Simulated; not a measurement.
# BCu3Yb, PBE: a self-consistent calculation at fixed positions

Program: an electronic-structure code (development build), plane waves with its own PAW datasets. The cell is a known structure type with other elements put in, at an estimated volume. It was generated, and needn't be a real material.

## Input

Lengths are in Å, energies in eV and positions fractional. Keys for the starting density, mixing and convergence are left out.

```yaml
crystal:
  lattice:
    - [3.96344662, 0.0, 0.0]
    - [0.0, 3.96344662, 0.0]
    - [0.0, 0.0, 3.96344662]
  atoms:
    - { symbol: B, position: [0.5, 0.5, 0.5] }
    - { symbol: Cu, position: [0.0, 0.5, 0.5] }
    - { symbol: Cu, position: [0.5, 0.0, 0.5] }
    - { symbol: Cu, position: [0.5, 0.5, 0.0] }
    - { symbol: Yb, position: [0.0, 0.0, 0.0] }
kpoints:
  mp_grid: { grid: [5, 5, 5], shift: [0.5, 0.5, 0.5] }
magnetization:
  spin_polarized: false
scf:
  occupations: { method: fermi_dirac }
  lower_state_search: "off"
hamiltonian:
  pseudopotentials: { kind: paw }
  xc: pbe
basis:
  ecutwfc: 420
```

## Result

- Free energy: -33826.2327 eV per cell, -6765.2465 eV per atom (its zero depends on the PAW datasets)
- Energy extrapolated to zero smearing: -33826.1484 eV per cell
- Valence electrons: 84
- k-points at the start of the run: 10
- Spin: not polarised

Electrons near each atom are the smooth valence density's integral over a sphere (radii in Å: B 1.15, Cu 1.40, Yb 1.40). The spheres may overlap, only waves up to 11 Å⁻¹ are summed, and the values aren't ionic charges.

| Atom | Electrons |
|---|---|
| B 1 | 3.28 |
| Cu 2 | 19.01 |
| Cu 3 | 19.01 |
| Cu 4 | 19.01 |
| Yb 5 | 22.23 |

Long-wave Fourier components of the smooth valence density, as its integral over the cell times exp(-iG·r), in electrons:

| h k l | d, Å | Re | Im |
|---|---|---|---|
| 0 0 1 | 3.963 | 0.74 | 0.00 |
| 0 1 0 | 3.963 | 0.74 | 0.00 |
| 1 0 0 | 3.963 | 0.74 | 0.00 |
| 0 1 1 | 2.803 | 2.95 | 0.00 |
| 0 1 -1 | 2.803 | 2.95 | 0.00 |
| 1 0 1 | 2.803 | 2.95 | 0.00 |
| 1 0 -1 | 2.803 | 2.95 | 0.00 |
| 1 1 0 | 2.803 | 2.95 | 0.00 |
| 1 -1 0 | 2.803 | 2.95 | 0.00 |
| 1 1 1 | 2.288 | 50.2 | 0.00 |
| 1 1 -1 | 2.288 | 50.2 | 0.00 |
| 1 -1 1 | 2.288 | 50.2 | 0.00 |
| 1 -1 -1 | 2.288 | 50.2 | 0.00 |
| 0 0 2 | 1.982 | 45.9 | 0.00 |

This state isn't known to be the ground state.
